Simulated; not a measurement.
# ScV2O8K3, LDA: a self-consistent calculation at fixed positions

Program: an electronic-structure code (development build), plane waves with its own PAW datasets. The cell is disordered. It was generated, and needn't be a real material.

## Input

Lengths are in Å, energies in eV and positions fractional. Keys for the starting density, mixing and convergence are left out.

```yaml
crystal:
  lattice:
    - [5.895859, 0.023043, -0.064175]
    - [0.072375, 6.441941, -0.210314]
    - [0.574446, -0.100828, 6.012214]
  atoms:
    - { symbol: Sc, position: [0.351543, 0.234633, 0.68011] }
    - { symbol: V, position: [0.27714, 0.918965, 0.237184] }
    - { symbol: V, position: [0.726179, 0.052834, 0.201189] }
    - { symbol: O, position: [0.506837, 0.784697, 0.860687] }
    - { symbol: O, position: [0.978667, 0.044076, 0.467511] }
    - { symbol: O, position: [0.941211, 0.761826, 0.18612] }
    - { symbol: O, position: [0.848855, 0.200624, 0.723406] }
    - { symbol: O, position: [0.660832, 0.461888, 0.717888] }
    - { symbol: O, position: [0.917878, 0.4528, 0.963846] }
    - { symbol: O, position: [0.522308, 0.922, 0.511208] }
    - { symbol: O, position: [0.165248, 0.206192, 0.063983] }
    - { symbol: K, position: [0.494712, 0.47888, 0.124124] }
    - { symbol: K, position: [0.972986, 0.432549, 0.397063] }
    - { symbol: K, position: [0.082458, 0.813671, 0.780766] }
kpoints:
  mp_grid: { grid: [3, 3, 3], shift: [0.0, 0.5, 0.0] }
magnetization:
  spin_polarized: false
scf:
  occupations: { method: fermi_dirac, width: 0.0233 }
  lower_state_search: "off"
hamiltonian:
  pseudopotentials: { kind: paw }
  xc: lda
basis:
  ecutwfc: 420
```

## Result

- Free energy: -16723.3172 eV per cell, -1194.5227 eV per atom (its zero depends on the PAW datasets)
- Energy extrapolated to zero smearing: -16723.2986 eV per cell
- Valence electrons: 112
- k-points at the start of the run: 14
- Spin: not polarised

Electrons near each atom are the smooth valence density's integral over a sphere (radii in Å: Sc 1.40, V 1.40, O 0.95, K 1.40). The spheres may overlap, only waves up to 11 Å⁻¹ are summed, and the values aren't ionic charges.

| Atom | Electrons |
|---|---|
| Sc 1 | 9.19 |
| V 2 | 11.72 |
| V 3 | 11.58 |
| O 4 | 5.28 |
| O 5 | 5.41 |
| O 6 | 5.40 |
| O 7 | 5.24 |
| O 8 | 5.30 |
| O 9 | 5.25 |
| O 10 | 5.37 |
| O 11 | 5.40 |
| K 12 | 7.94 |
| K 13 | 7.98 |
| K 14 | 7.93 |

Long-wave Fourier components of the smooth valence density, as its integral over the cell times exp(-iG·r), in electrons:

| h k l | d, Å | Re | Im |
|---|---|---|---|
| 0 1 0 | 6.437 | 14.7 | -5.84 |
| 0 0 1 | 6.012 | 4.68 | -7.62 |
| 1 0 0 | 5.874 | 5.03 | 1.28 |
| 0 1 -1 | 4.506 | -13.3 | 16.7 |
| 1 0 1 | 4.392 | -1.88 | -5.43 |
| 1 1 0 | 4.382 | 3.11 | -9.78 |
| 1 -1 0 | 4.297 | -5.16 | -4.83 |
| 0 1 1 | 4.289 | -2.23 | -7.16 |
| 1 0 -1 | 4.033 | -1.12 | 3.80 |
| 1 -1 1 | 3.665 | 9.39 | 3.53 |
| 1 1 1 | 3.592 | 6.70 | 0.95 |
| 1 1 -1 | 3.492 | -1.35 | -1.29 |
| 1 -1 -1 | 3.348 | -0.58 | -6.52 |
| 0 2 0 | 3.219 | 7.84 | 13.7 |

This state isn't known to be the ground state.
